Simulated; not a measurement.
# As2, PBE: a self-consistent calculation at fixed positions

Program: an electronic-structure code (development build), plane waves with its own PAW datasets. The system is an isolated atom, molecule or cluster in a periodic box.

## Input

Lengths are in Å, energies in eV and positions fractional. Keys for the starting density, mixing and convergence are left out.

```yaml
crystal:
  lattice:
    - [11.069438, 0.0, 0.0]
    - [0.0, 10.134585, 0.0]
    - [0.0, 0.0, 13.512866]
  atoms:
    - { symbol: As, position: [0.00152, 0.107571, 0.782268] }
    - { symbol: As, position: [0.085631, 0.220283, 0.649915] }
kpoints:
  mp_grid: { grid: [1, 1, 1], shift: [0.0, 0.0, 0.0] }
magnetization:
  spin_polarized: false
scf:
  occupations: { method: fermi_dirac, width: 0.0119 }
  lower_state_search: "off"
hamiltonian:
  pseudopotentials: { kind: paw }
  xc: pbe
basis:
  ecutwfc: 420
```

## Result

- Free energy: -9710.1422 eV per cell, -4855.0711 eV per atom (its zero depends on the PAW datasets)
- Energy extrapolated to zero smearing: -9710.1422 eV per cell
- Valence electrons: 30
- k-points at the start of the run: 1
- Spin: not polarised

Electrons near each atom are the smooth valence density's integral over a sphere (radii in Å: As 1.40). The spheres may overlap, only waves up to 11 Å⁻¹ are summed, and the values aren't ionic charges.

| Atom | Electrons |
|---|---|
| As 1 | 13.73 |
| As 2 | 13.73 |

Long-wave Fourier components of the smooth valence density, as its integral over the cell times exp(-iG·r), in electrons:

| h k l | d, Å | Re | Im |
|---|---|---|---|
| 0 0 1 | 13.513 | -5.66 | 26.2 |
| 1 0 0 | 11.069 | 26.9 | -7.54 |
| 0 1 0 | 10.135 | 13.9 | -23.1 |
| 1 0 1 | 8.563 | 1.69 | 27.8 |
| 1 0 -1 | 8.563 | -10.3 | -19.4 |
| 0 1 1 | 8.108 | 20.4 | 19.1 |
| 0 1 -1 | 8.108 | -19.1 | -6.50 |
| 1 1 0 | 7.475 | 5.97 | -21.8 |
| 1 -1 0 | 7.475 | 20.1 | 18.9 |
| 0 0 2 | 6.756 | -16.8 | -7.62 |
| 1 1 1 | 6.541 | 23.5 | 12.2 |
| 1 1 -1 | 6.541 | -14.0 | -0.75 |
| 1 -1 1 | 6.541 | -19.5 | 13.4 |
| 1 -1 -1 | 6.541 | 13.2 | -21.9 |

This state isn't known to be the ground state.
